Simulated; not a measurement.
# Mo2InO8RbP8Pd8Sr4, r2SCAN: a self-consistent calculation at fixed positions

Program: an electronic-structure code (development build), plane waves with its own PAW datasets. The cell is a stack of two films. It was generated, and needn't be a real material.

## Input

Lengths are in Å, energies in eV and positions fractional. Keys for the starting density, mixing and convergence are left out.

```yaml
crystal:
  lattice:
    - [5.718725, 0.034411, 0.007683]
    - [0.04066, 6.748542, -0.004939]
    - [0.020782, -0.011308, 15.433631]
  atoms:
    - { symbol: Mo, position: [0.071712, 0.67622, 0.061662] }
    - { symbol: Mo, position: [0.073874, 0.138414, 0.2965] }
    - { symbol: In, position: [0.572891, 0.893534, 0.180864] }
    - { symbol: O, position: [0.054027, 0.417643, 0.062989] }
    - { symbol: O, position: [0.062454, 0.390987, 0.30357] }
    - { symbol: Rb, position: [0.593534, 0.413884, 0.1764] }
    - { symbol: O, position: [0.574612, 0.722926, 0.290703] }
    - { symbol: O, position: [0.337195, 0.735085, 0.131115] }
    - { symbol: O, position: [0.814585, 0.737379, 0.129172] }
    - { symbol: O, position: [0.799791, 0.073716, 0.238485] }
    - { symbol: O, position: [0.595111, 0.055498, 0.062333] }
    - { symbol: O, position: [0.340011, 0.08188, 0.244841] }
    - { symbol: P, position: [0.540644, 0.912804, 0.436714] }
    - { symbol: P, position: [0.231432, 0.406235, 0.580761] }
    - { symbol: P, position: [0.931466, 0.92278, 0.721878] }
    - { symbol: P, position: [0.677666, 0.422722, 0.866885] }
    - { symbol: P, position: [0.829115, 0.914212, 0.494573] }
    - { symbol: P, position: [0.555667, 0.436879, 0.647335] }
    - { symbol: P, position: [0.290118, 0.939053, 0.79334] }
    - { symbol: P, position: [0.981641, 0.416898, 0.92798] }
    - { symbol: Pd, position: [0.18127, 0.695446, 0.47365] }
    - { symbol: Pd, position: [0.887138, 0.165373, 0.615082] }
    - { symbol: Pd, position: [0.615241, 0.690924, 0.755016] }
    - { symbol: Pd, position: [0.336283, 0.182557, 0.893981] }
    - { symbol: Pd, position: [0.182943, 0.164811, 0.477425] }
    - { symbol: Pd, position: [0.877046, 0.663981, 0.608678] }
    - { symbol: Pd, position: [0.613863, 0.161411, 0.762146] }
    - { symbol: Pd, position: [0.333353, 0.683506, 0.893052] }
    - { symbol: Sr, position: [0.651552, 0.446013, 0.465641] }
    - { symbol: Sr, position: [0.408967, 0.9264, 0.606279] }
    - { symbol: Sr, position: [0.132549, 0.434055, 0.743852] }
    - { symbol: Sr, position: [0.818854, 0.931735, 0.897424] }
kpoints:
  mp_grid: { grid: [3, 3, 2], shift: [0.5, 0.5, 0.0] }
magnetization:
  spin_polarized: false
scf:
  occupations: { method: methfessel_paxton, width: 0.0374 }
  lower_state_search: "off"
hamiltonian:
  pseudopotentials: { kind: paw }
  xc: r2scan
basis:
  ecutwfc: 500
```

## Result

- Free energy: -99557.2352 eV per cell, -3111.1636 eV per atom (its zero depends on the PAW datasets)
- Energy extrapolated to zero smearing: -99557.2354 eV per cell
- Valence electrons: 322
- k-points at the start of the run: 10
- Spin: not polarised

Electrons near each atom are the smooth valence density's integral over a sphere (radii in Å: Mo 1.40, In 1.40, O 0.95, Rb 1.40, P 1.39, Pd 1.40, Sr 1.40). The spheres may overlap, only waves up to 11 Å⁻¹ are summed, and the values aren't ionic charges.

| Atom | Electrons |
|---|---|
| Mo 1 | 13.40 |
| Mo 2 | 13.80 |
| In 3 | 12.41 |
| O 4 | 5.69 |
| O 5 | 5.71 |
| Rb 6 | 7.52 |
| O 7 | 5.51 |
| O 8 | 5.75 |
| O 9 | 5.79 |
| O 10 | 5.75 |
| O 11 | 5.47 |
| O 12 | 5.80 |
| P 13 | 4.87 |
| P 14 | 5.03 |
| P 15 | 4.90 |
| P 16 | 4.96 |
| P 17 | 5.15 |
| P 18 | 4.95 |
| P 19 | 4.99 |
| P 20 | 4.84 |
| Pd 21 | 17.31 |
| Pd 22 | 17.51 |
| Pd 23 | 17.59 |
| Pd 24 | 17.39 |
| Pd 25 | 17.43 |
| Pd 26 | 17.54 |
| Pd 27 | 17.61 |
| Pd 28 | 17.37 |
| Sr 29 | 8.06 |
| Sr 30 | 8.24 |
| Sr 31 | 8.25 |
| Sr 32 | 8.13 |

Long-wave Fourier components of the smooth valence density, as its integral over the cell times exp(-iG·r), in electrons:

| h k l | d, Å | Re | Im |
|---|---|---|---|
| 0 0 1 | 15.434 | -16.0 | 39.2 |
| 0 0 2 | 7.717 | -9.15 | -11.6 |
| 0 1 0 | 6.748 | 14.3 | 11.7 |
| 0 1 -1 | 6.186 | -6.28 | 21.8 |
| 0 1 1 | 6.180 | -2.94 | 3.30 |
| 1 0 0 | 5.718 | -2.93 | -5.70 |
| 1 0 1 | 5.367 | -41.6 | -15.6 |
| 1 0 -1 | 5.357 | -15.4 | 9.95 |
| 0 0 3 | 5.144 | -40.2 | 14.9 |
| 0 1 -2 | 5.084 | -34.5 | 8.08 |
| 0 1 2 | 5.076 | 3.89 | 16.7 |
| 1 0 2 | 4.600 | 77.4 | -56.2 |
| 1 0 -2 | 4.588 | -6.93 | -20.5 |
| 1 1 0 | 4.389 | -22.2 | -6.05 |

This state isn't known to be the ground state.
